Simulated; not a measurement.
# Ta3Er2Si2, PBE: a self-consistent calculation at fixed positions

Program: an electronic-structure code (development build), plane waves with its own PAW datasets. The cell is disordered. It was generated, and needn't be a real material.

## Input

Lengths are in Å, energies in eV and positions fractional. Keys for the starting density, mixing and convergence are left out.

```yaml
crystal:
  lattice:
    - [5.120285, 0.518417, 0.146759]
    - [1.550819, 5.816655, 0.546736]
    - [-0.590881, -0.262466, 4.94951]
  atoms:
    - { symbol: Ta, position: [0.477446, 0.134013, 0.425384] }
    - { symbol: Ta, position: [0.621348, 0.403124, 0.034794] }
    - { symbol: Er, position: [0.339974, 0.962582, 0.915805] }
    - { symbol: Er, position: [0.960244, 0.700525, 0.99259] }
    - { symbol: Si, position: [0.983919, 0.077246, 0.451691] }
    - { symbol: Si, position: [0.058401, 0.3649, 0.660145] }
    - { symbol: Ta, position: [0.311263, 0.625607, 0.506266] }
kpoints:
  mp_grid: { grid: [4, 3, 4], shift: [0.5, 0.0, 0.0] }
magnetization:
  spin_polarized: false
scf:
  occupations: { method: fermi_dirac }
  lower_state_search: "off"
hamiltonian:
  pseudopotentials: { kind: paw }
  xc: pbe
basis:
  ecutwfc: 420
```

## Result

- Free energy: -55237.0565 eV per cell, -7891.0081 eV per atom (its zero depends on the PAW datasets)
- Energy extrapolated to zero smearing: -55236.5640 eV per cell
- Valence electrons: 91
- k-points at the start of the run: 24
- Spin: not polarised

Electrons near each atom are the smooth valence density's integral over a sphere (radii in Å: Ta 1.40, Er 1.40, Si 1.40). The spheres may overlap, only waves up to 11 Å⁻¹ are summed, and the values aren't ionic charges.

| Atom | Electrons |
|---|---|
| Ta 1 | 11.34 |
| Ta 2 | 11.01 |
| Er 3 | 20.39 |
| Er 4 | 20.27 |
| Si 5 | 3.81 |
| Si 6 | 3.86 |
| Ta 7 | 11.24 |

Long-wave Fourier components of the smooth valence density, as its integral over the cell times exp(-iG·r), in electrons:

| h k l | d, Å | Re | Im |
|---|---|---|---|
| 0 1 0 | 5.646 | 4.31 | 12.8 |
| 0 0 1 | 4.964 | 21.4 | 5.38 |
| 1 0 0 | 4.787 | -7.67 | -15.4 |
| 1 1 0 | 4.537 | -4.45 | 4.57 |
| 0 1 1 | 3.815 | -3.69 | 20.9 |
| 0 1 -1 | 3.647 | 8.05 | 10.4 |
| 1 0 -1 | 3.642 | 1.79 | 4.10 |
| 1 1 -1 | 3.459 | -17.3 | -3.77 |
| 1 0 1 | 3.279 | 17.5 | 6.74 |
| 1 1 1 | 3.249 | 1.14 | -9.85 |
| 1 -1 0 | 3.140 | -16.1 | -29.6 |
| 1 2 0 | 2.933 | -21.2 | -19.1 |
| 0 2 0 | 2.823 | 2.76 | -8.29 |
| 1 -1 -1 | 2.774 | -4.91 | -25.1 |

This state isn't known to be the ground state.
